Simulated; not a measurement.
# La2Co2AlC, r2SCAN: a self-consistent calculation at fixed positions

Program: an electronic-structure code (development build), plane waves with its own PAW datasets. The cell is strained, with displaced atoms. It was generated, and needn't be a real material.

## Input

Lengths are in Å, energies in eV and positions fractional. Keys for the starting density, mixing and convergence are left out.

```yaml
crystal:
  lattice:
    - [-2.093524, 3.08687, 4.585371]
    - [4.151712, 0.001643, -0.017369]
    - [2.095927, 3.0413, -4.553607]
  atoms:
    - { symbol: La, position: [0.179921, 0.693529, 0.801008] }
    - { symbol: La, position: [0.818741, 0.33352, 0.180264] }
    - { symbol: Co, position: [0.29635, 0.993073, 0.305305] }
    - { symbol: Co, position: [0.702197, 0.987231, 0.698883] }
    - { symbol: Al, position: [0.506749, 0.468025, 0.501433] }
    - { symbol: C, position: [0.02224, 0.044558, 0.018611] }
kpoints:
  mp_grid: { grid: [4, 5, 4], shift: [0.5, 0.5, 0.0] }
magnetization:
  spin_polarized: false
scf:
  occupations: { method: fermi_dirac }
  lower_state_search: "off"
hamiltonian:
  pseudopotentials: { kind: paw }
  xc: r2scan
basis:
  ecutwfc: 500
```

## Result

- Free energy: -23585.9238 eV per cell, -3930.9873 eV per atom (its zero depends on the PAW datasets)
- Energy extrapolated to zero smearing: -23585.8507 eV per cell
- Valence electrons: 63
- k-points at the start of the run: 40
- Spin: not polarised

Electrons near each atom are the smooth valence density's integral over a sphere (radii in Å: La 1.40, Co 1.39, Al 1.40, C 1.06). The spheres may overlap, only waves up to 11 Å⁻¹ are summed, and the values aren't ionic charges.

| Atom | Electrons |
|---|---|
| La 1 | 8.23 |
| La 2 | 8.24 |
| Co 3 | 17.34 |
| Co 4 | 16.98 |
| Al 5 | 2.35 |
| C 6 | 3.91 |

Long-wave Fourier components of the smooth valence density, as its integral over the cell times exp(-iG·r), in electrons:

| h k l | d, Å | Re | Im |
|---|---|---|---|
| 1 0 0 | 5.111 | -1.04 | -0.40 |
| 0 0 1 | 5.062 | -2.97 | 0.09 |
| 1 0 -1 | 4.561 | 25.3 | 0.92 |
| 1 -1 -1 | 3.791 | 25.6 | -0.33 |
| 0 1 0 | 3.767 | 24.9 | 1.10 |
| 0 1 1 | 3.438 | -15.9 | -1.08 |
| 1 -1 0 | 3.436 | -13.7 | -0.30 |
| 1 0 1 | 3.064 | -9.45 | 0.02 |
| 2 -1 -1 | 2.761 | 1.51 | 0.53 |
| 1 -1 -2 | 2.747 | -1.89 | 0.84 |
| 1 1 0 | 2.744 | -0.79 | -1.64 |
| 2 0 -1 | 2.735 | -10.6 | -0.14 |
| 0 1 -1 | 2.728 | -0.48 | -1.47 |
| 1 0 -2 | 2.712 | -13.0 | 0.62 |

This state isn't known to be the ground state.
